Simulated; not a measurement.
# Ag2In2Se4, r2SCAN: a self-consistent calculation at fixed positions

Program: an electronic-structure code (development build), plane waves with its own PAW datasets. The cell is a slab in vacuum. It was generated, and needn't be a real material.

## Input

Lengths are in Å, energies in eV and positions fractional. Keys for the starting density, mixing and convergence are left out.

```yaml
crystal:
  lattice:
    - [5.987559, 0.0, 0.0]
    - [-2.699345, 6.737332, 0.0]
    - [0.0, 0.0, 21.67459855]
  atoms:
    - { symbol: Ag, position: [0.125609, 0.251034, 0.50794202] }
    - { symbol: Ag, position: [0.82106, 0.622261, 0.45917118] }
    - { symbol: In, position: [0.532621, 0.000476, 0.39216413] }
    - { symbol: In, position: [0.50144, 0.837367, 0.57662088] }
    - { symbol: Se, position: [0.54402, 0.525024, 0.54089208] }
    - { symbol: Se, position: [0.850725, 0.118855, 0.60783587] }
    - { symbol: Se, position: [0.943959, 0.367913, 0.41318202] }
    - { symbol: Se, position: [0.205234, 0.96264, 0.47856948] }
kpoints:
  mp_grid: { grid: [3, 3, 1], shift: [0.5, 0.0, 0.0] }
magnetization:
  spin_polarized: false
scf:
  occupations: { method: fermi_dirac, width: 0.0119 }
  lower_state_search: "off"
hamiltonian:
  pseudopotentials: { kind: paw }
  xc: r2scan
efield:
  axis: 3
  dipole_correction: true
  amplitude: 0.025
basis:
  ecutwfc: 500
```

## Result

- Free energy: -48342.8303 eV per cell, -6042.8538 eV per atom (its zero depends on the PAW datasets)
- Energy extrapolated to zero smearing: -48342.8298 eV per cell
- Valence electrons: 128
- k-points at the start of the run: 5
- Spin: not polarised

Electrons near each atom are the smooth valence density's integral over a sphere (radii in Å: Ag 1.40, In 1.40, Se 1.40). The spheres may overlap, only waves up to 11 Å⁻¹ are summed, and the values aren't ionic charges.

| Atom | Electrons |
|---|---|
| Ag 1 | 18.10 |
| Ag 2 | 18.15 |
| In 3 | 11.25 |
| In 4 | 11.41 |
| Se 5 | 15.11 |
| Se 6 | 14.95 |
| Se 7 | 14.95 |
| Se 8 | 15.01 |

Long-wave Fourier components of the smooth valence density, as its integral over the cell times exp(-iG·r), in electrons:

| h k l | d, Å | Re | Im |
|---|---|---|---|
| 0 0 1 | 21.675 | -115 | -2.29 |
| 0 0 2 | 10.837 | 82.7 | 4.21 |
| 0 0 3 | 7.225 | -42.9 | -5.52 |
| 0 1 0 | 6.737 | 5.13 | -11.0 |
| 0 1 1 | 6.434 | -1.75 | 13.9 |
| 0 1 -1 | 6.434 | -1.76 | 3.47 |
| 0 1 2 | 5.722 | -5.96 | -11.3 |
| 0 1 -2 | 5.722 | -6.42 | 5.20 |
| 1 0 0 | 5.558 | 9.90 | 12.2 |
| 0 0 4 | 5.419 | 9.95 | 6.16 |
| 1 0 1 | 5.384 | -11.5 | -13.2 |
| 1 0 -1 | 5.384 | -7.88 | -2.66 |
| 1 -1 0 | 5.381 | 1.67 | 11.9 |
| 1 -1 1 | 5.222 | -20.1 | 5.11 |

This state isn't known to be the ground state.
